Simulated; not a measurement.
# O8Sn4, PBE: a self-consistent calculation at fixed positions

Program: an electronic-structure code (development build), plane waves with its own PAW datasets. The cell is a known structure type with other elements put in, then strained and with its atoms displaced. It was generated, and needn't be a real material.

## Input

Lengths are in Å, energies in eV and positions fractional. Keys for the starting density, mixing and convergence are left out.

```yaml
crystal:
  lattice:
    - [4.959815, -0.03805, -0.034003]
    - [-0.034032, 4.387727, -0.028349]
    - [-0.037782, -0.035219, 5.621328]
  atoms:
    - { symbol: O, position: [0.269115, 0.872282, 0.441909] }
    - { symbol: O, position: [0.223635, 0.60357, 0.900678] }
    - { symbol: O, position: [0.725656, 0.650135, 0.594382] }
    - { symbol: O, position: [0.757329, 0.879834, 0.064829] }
    - { symbol: O, position: [0.787097, 0.09694, 0.587373] }
    - { symbol: O, position: [0.739178, 0.3718, 0.079184] }
    - { symbol: O, position: [0.227119, 0.372105, 0.417256] }
    - { symbol: O, position: [0.234658, 0.083097, 0.910481] }
    - { symbol: Sn, position: [0.507576, 0.669771, 0.248743] }
    - { symbol: Sn, position: [0.972536, 0.87411, 0.724412] }
    - { symbol: Sn, position: [0.511353, 0.362425, 0.740483] }
    - { symbol: Sn, position: [0.00828, 0.158667, 0.266698] }
kpoints:
  mp_grid: { grid: [4, 4, 3], shift: [0.5, 0.5, 0.0] }
magnetization:
  spin_polarized: false
scf:
  occupations: { method: fermi_dirac }
  lower_state_search: "off"
hamiltonian:
  pseudopotentials: { kind: paw }
  xc: pbe
basis:
  ecutwfc: 420
```

## Result

- Free energy: -28616.3660 eV per cell, -2384.6972 eV per atom (its zero depends on the PAW datasets)
- Energy extrapolated to zero smearing: -28616.3470 eV per cell
- Valence electrons: 104
- k-points at the start of the run: 24
- Spin: not polarised

Electrons near each atom are the smooth valence density's integral over a sphere (radii in Å: O 0.95, Sn 1.40). The spheres may overlap, only waves up to 11 Å⁻¹ are summed, and the values aren't ionic charges.

| Atom | Electrons |
|---|---|
| O 1 | 5.90 |
| O 2 | 5.77 |
| O 3 | 6.12 |
| O 4 | 5.87 |
| O 5 | 6.27 |
| O 6 | 5.84 |
| O 7 | 6.05 |
| O 8 | 5.82 |
| Sn 9 | 13.15 |
| Sn 10 | 15.01 |
| Sn 11 | 12.98 |
| Sn 12 | 13.71 |

Long-wave Fourier components of the smooth valence density, as its integral over the cell times exp(-iG·r), in electrons:

| h k l | d, Å | Re | Im |
|---|---|---|---|
| 0 0 1 | 5.621 | -3.70 | 2.56 |
| 1 0 0 | 4.959 | 1.77 | 2.45 |
| 0 1 0 | 4.387 | 2.96 | 1.49 |
| 1 0 -1 | 3.744 | 0.50 | 0.52 |
| 1 0 1 | 3.693 | -3.29 | 1.94 |
| 0 1 -1 | 3.480 | -0.60 | -1.62 |
| 0 1 1 | 3.437 | -2.93 | 0.50 |
| 1 -1 0 | 3.312 | 23.0 | 4.76 |
| 1 1 0 | 3.261 | 19.0 | -2.65 |
| 1 -1 1 | 2.854 | 20.2 | 0.58 |
| 1 -1 -1 | 2.852 | -25.8 | -5.68 |
| 1 1 -1 | 2.844 | 24.4 | -2.32 |
| 0 0 2 | 2.810 | -12.3 | -1.97 |
| 1 1 1 | 2.798 | -25.5 | 3.70 |

This state isn't known to be the ground state.
